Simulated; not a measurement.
# O5Ba2SbBi, Hartree-Fock: a self-consistent calculation at fixed positions

Program: an electronic-structure code (development build), plane waves with its own PAW datasets. The cell is a crystal's, with a point defect. It was generated, and needn't be a real material.

## Input

Lengths are in Å, energies in eV and positions fractional. Keys for the starting density, mixing and convergence are left out.

```yaml
crystal:
  lattice:
    - [5.977196, -0.008798, 0.012786]
    - [2.964871, 5.19393, -0.011756]
    - [2.980432, 1.70508, 4.916341]
  atoms:
    - { symbol: O, position: [0.241406, 0.305342, 0.720024] }
    - { symbol: O, position: [0.713373, 0.240017, 0.311212] }
    - { symbol: O, position: [0.299641, 0.743987, 0.218159] }
    - { symbol: O, position: [0.767987, 0.704341, 0.261398] }
    - { symbol: O, position: [0.707298, 0.273766, 0.763045] }
    - { symbol: Ba, position: [0.254191, 0.256972, 0.243377] }
    - { symbol: Ba, position: [0.749976, 0.749036, 0.724257] }
    - { symbol: Sb, position: [0.508613, 0.503175, 0.482246] }
    - { symbol: Bi, position: [0.020326, 0.003069, 0.985356] }
kpoints:
  mp_grid: { grid: [2, 2, 2], shift: [0, 0, 0] }
magnetization:
  spin_polarized: false
scf:
  occupations: { method: fermi_dirac, width: 0.0352 }
hamiltonian:
  pseudopotentials: { kind: paw }
  xc: hf
basis:
  ecutwfc: 420
```

## Result

The hybrid ran on the mesh above. Its free energy and density were then corrected to a 4×4×4 mesh, by adding the change that a PBE run showed between the two meshes.

- Free energy: -33247.4649 eV per cell, -3694.1628 eV per atom (its zero depends on the PAW datasets)
- Valence electrons: 80
- k-points at the start of the run: 8
- Spin: not polarised

Electrons near each atom are the smooth valence density's integral over a sphere (radii in Å: O 0.95, Ba 1.40, Sb 1.40, Bi 1.40). The spheres may overlap, only waves up to 11 Å⁻¹ are summed, and the values aren't ionic charges.

| Atom | Electrons |
|---|---|
| O 1 | 5.87 |
| O 2 | 5.91 |
| O 3 | 5.86 |
| O 4 | 5.86 |
| O 5 | 5.83 |
| Ba 6 | 7.29 |
| Ba 7 | 7.30 |
| Sb 8 | 13.84 |
| Bi 9 | 12.62 |

Long-wave Fourier components of the smooth valence density, as its integral over the cell times exp(-iG·r), in electrons:

| h k l | d, Å | Re | Im |
|---|---|---|---|
| 0 0 1 | 4.916 | -3.23 | -5.29 |
| 0 1 0 | 4.915 | -4.98 | -5.17 |
| 1 0 0 | 4.891 | -4.31 | 4.54 |
| 1 1 1 | 4.874 | -1.58 | -6.23 |
| 1 0 1 | 4.259 | 15.6 | -1.60 |
| 1 1 0 | 4.237 | 15.5 | -0.61 |
| 0 1 1 | 4.232 | 26.1 | 2.70 |
| 0 1 -1 | 3.019 | 10.0 | 0.91 |
| 1 -1 0 | 3.006 | 18.4 | -2.03 |
| 1 0 -1 | 2.998 | 18.2 | -6.28 |
| 1 1 2 | 2.998 | 18.8 | 4.85 |
| 1 2 1 | 2.990 | 19.0 | -0.51 |
| 2 1 1 | 2.989 | 9.80 | 0.11 |
| 1 -1 1 | 2.574 | -2.59 | 3.04 |

This state isn't known to be the ground state.
